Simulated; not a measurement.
# Bi2Ba2Ag2, HSE06: a self-consistent calculation at fixed positions

Program: an electronic-structure code (development build), plane waves with its own PAW datasets. The cell is strained, with displaced atoms. It was generated, and needn't be a real material.

## Input

Lengths are in Å, energies in eV and positions fractional. Keys for the starting density, mixing and convergence are left out.

```yaml
crystal:
  lattice:
    - [2.535093, 4.342625, -0.029269]
    - [-2.486393, 4.314508, -0.038277]
    - [0.016634, -0.072012, 9.328033]
  atoms:
    - { symbol: Bi, position: [0.333616, 0.357308, 0.738858] }
    - { symbol: Bi, position: [0.643969, 0.641629, 0.262262] }
    - { symbol: Ba, position: [0.335686, 0.302599, 0.233578] }
    - { symbol: Ba, position: [0.662576, 0.680959, 0.763629] }
    - { symbol: Ag, position: [0.969032, 0.042508, 0.006963] }
    - { symbol: Ag, position: [0.043954, 0.981875, 0.471743] }
kpoints:
  mp_grid: { grid: [3, 3, 1], shift: [0, 0, 0] }
magnetization:
  spin_polarized: false
scf:
  occupations: { method: fermi_dirac }
hamiltonian:
  pseudopotentials: { kind: paw }
  xc: hse06
basis:
  ecutwfc: 420
```

## Result

The hybrid ran on the mesh above. Its free energy and density were then corrected to a 4×4×2 mesh, by adding the change that a PBE run showed between the two meshes.

- Free energy: -51894.6107 eV per cell, -8649.1018 eV per atom (its zero depends on the PAW datasets)
- Valence electrons: 88
- k-points at the start of the run: 5
- Spin: not polarised

Electrons near each atom are the smooth valence density's integral over a sphere (radii in Å: Bi 1.40, Ba 1.40, Ag 1.40). The spheres may overlap, only waves up to 11 Å⁻¹ are summed, and the values aren't ionic charges.

| Atom | Electrons |
|---|---|
| Bi 1 | 13.05 |
| Bi 2 | 13.06 |
| Ba 3 | 7.57 |
| Ba 4 | 7.55 |
| Ag 5 | 17.90 |
| Ag 6 | 17.86 |

Long-wave Fourier components of the smooth valence density, as the integral over the cell of the density times exp(-iG·r), in electrons:

| h k l | d, Å | Re | Im |
|---|---|---|---|
| 0 0 1 | 9.327 | -0.13 | -3.97 |
| 0 0 2 | 4.664 | -3.77 | 4.09 |
| 1 0 0 | 4.365 | 12.2 | -2.13 |
| 1 1 0 | 4.328 | 17.7 | -4.45 |
| 0 1 0 | 4.322 | 12.6 | -2.61 |
| 1 0 -1 | 3.960 | -6.62 | 8.83 |
| 1 1 -1 | 3.949 | 11.9 | 5.63 |
| 1 0 1 | 3.946 | 8.30 | 4.74 |
| 0 1 -1 | 3.938 | -6.16 | -2.06 |
| 0 1 1 | 3.905 | 6.89 | -9.36 |
| 1 1 1 | 3.903 | -11.4 | -2.76 |
| 1 1 -2 | 3.197 | 30.6 | -6.01 |
| 1 0 -2 | 3.194 | 39.8 | -3.35 |
| 0 1 -2 | 3.188 | 42.2 | -5.25 |

This state isn't known to be the ground state.
